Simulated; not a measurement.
# HgTiCr2S4, r2SCAN +U: a self-consistent calculation at fixed positions

Program: an electronic-structure code (development build), plane waves with its own PAW datasets. The cell is a known structure type with other elements put in, at an estimated volume. It was generated, and needn't be a real material.

## Input

Lengths are in Å, energies in eV and positions fractional. Keys for the starting density, mixing and convergence are left out.

```yaml
crystal:
  lattice:
    - [0.0, 5.5133994, 0.0]
    - [5.5133994, 0.0, 0.0]
    - [2.7566997, 2.7566997, -5.36538143]
  atoms:
    - { symbol: Hg, position: [0.0, 0.0, 0.0] }
    - { symbol: Ti, position: [0.5, 0.5, 0.0] }
    - { symbol: Cr, position: [0.25, 0.75, 0.5] }
    - { symbol: Cr, position: [0.75, 0.25, 0.5] }
    - { symbol: S, position: [0.60342, 0.60342, 0.27356] }
    - { symbol: S, position: [0.39658, 0.87698, 0.72644] }
    - { symbol: S, position: [0.12302, 0.12302, 0.27356] }
    - { symbol: S, position: [0.87698, 0.39658, 0.72644] }
kpoints:
  mp_grid: { grid: [4, 4, 4], shift: [0.0, 0.0, 0.0] }
magnetization:
  spin_polarized: true
scf:
  occupations: { method: fermi_dirac, width: 0.0168 }
hamiltonian:
  pseudopotentials: { kind: paw }
  xc: r2scan
  hubbard:
    projectors: all-electron-ortho-atomic
    sites:
      - { species: Cr, l: d, u_eff: 5.02 }
      - { species: Ti, l: d, u_eff: 2.99 }
basis:
  ecutwfc: 500
```

## Result

- Free energy: -26720.2076 eV per cell, -3340.0259 eV per atom (its zero depends on the PAW datasets)
- Energy extrapolated to zero smearing: -26720.2062 eV per cell
- Valence electrons: 84
- k-points at the start of the run: 36 (the crystal's symmetry wasn't imposed)
- Spin: collinear
- Total spin moment of the cell: about 10.0 μB

Electrons near each atom are the smooth valence density's integral over a sphere (radii in Å: Hg 1.40, Ti 1.40, Cr 1.40, S 1.32). The spheres may overlap, only waves up to 11 Å⁻¹ are summed, and the values aren't ionic charges. The spin moments are the program's own, from other spheres that don't overlap.

| Atom | Electrons | Spin moment, μB |
|---|---|---|
| Hg 1 | 18.68 | 0.04 |
| Ti 2 | 10.89 | 1.10 |
| Cr 3 | 13.51 | 3.58 |
| Cr 4 | 13.51 | 3.58 |
| S 5 | 5.61 | -0.11 |
| S 6 | 5.61 | -0.11 |
| S 7 | 5.61 | -0.11 |
| S 8 | 5.61 | -0.11 |

Long-wave Fourier components of the smooth valence density, as its integral over the cell times exp(-iG·r), in electrons:

| h k l | d, Å | Re | Im |
|---|---|---|---|
| 0 0 1 | 5.365 | -0.15 | 0.00 |
| 0 1 0 | 4.904 | 6.19 | 0.00 |
| 0 1 1 | 4.904 | 6.19 | 0.00 |
| 1 0 0 | 4.904 | 6.19 | 0.00 |
| 1 0 1 | 4.904 | 6.19 | 0.00 |
| 1 1 1 | 3.899 | 1.83 | 0.00 |
| 1 -1 0 | 3.899 | 1.83 | 0.00 |
| 1 1 0 | 3.154 | 39.9 | -11.5 |
| 1 -1 1 | 3.154 | 39.9 | -11.5 |
| 1 -1 -1 | 3.154 | 39.9 | 11.5 |
| 1 1 2 | 3.154 | 39.9 | 11.5 |
| 0 1 2 | 3.001 | 5.87 | 0.00 |
| 0 1 -1 | 3.001 | 5.87 | 0.00 |
| 1 0 2 | 3.001 | 5.87 | 0.00 |

This state isn't known to be the ground state.
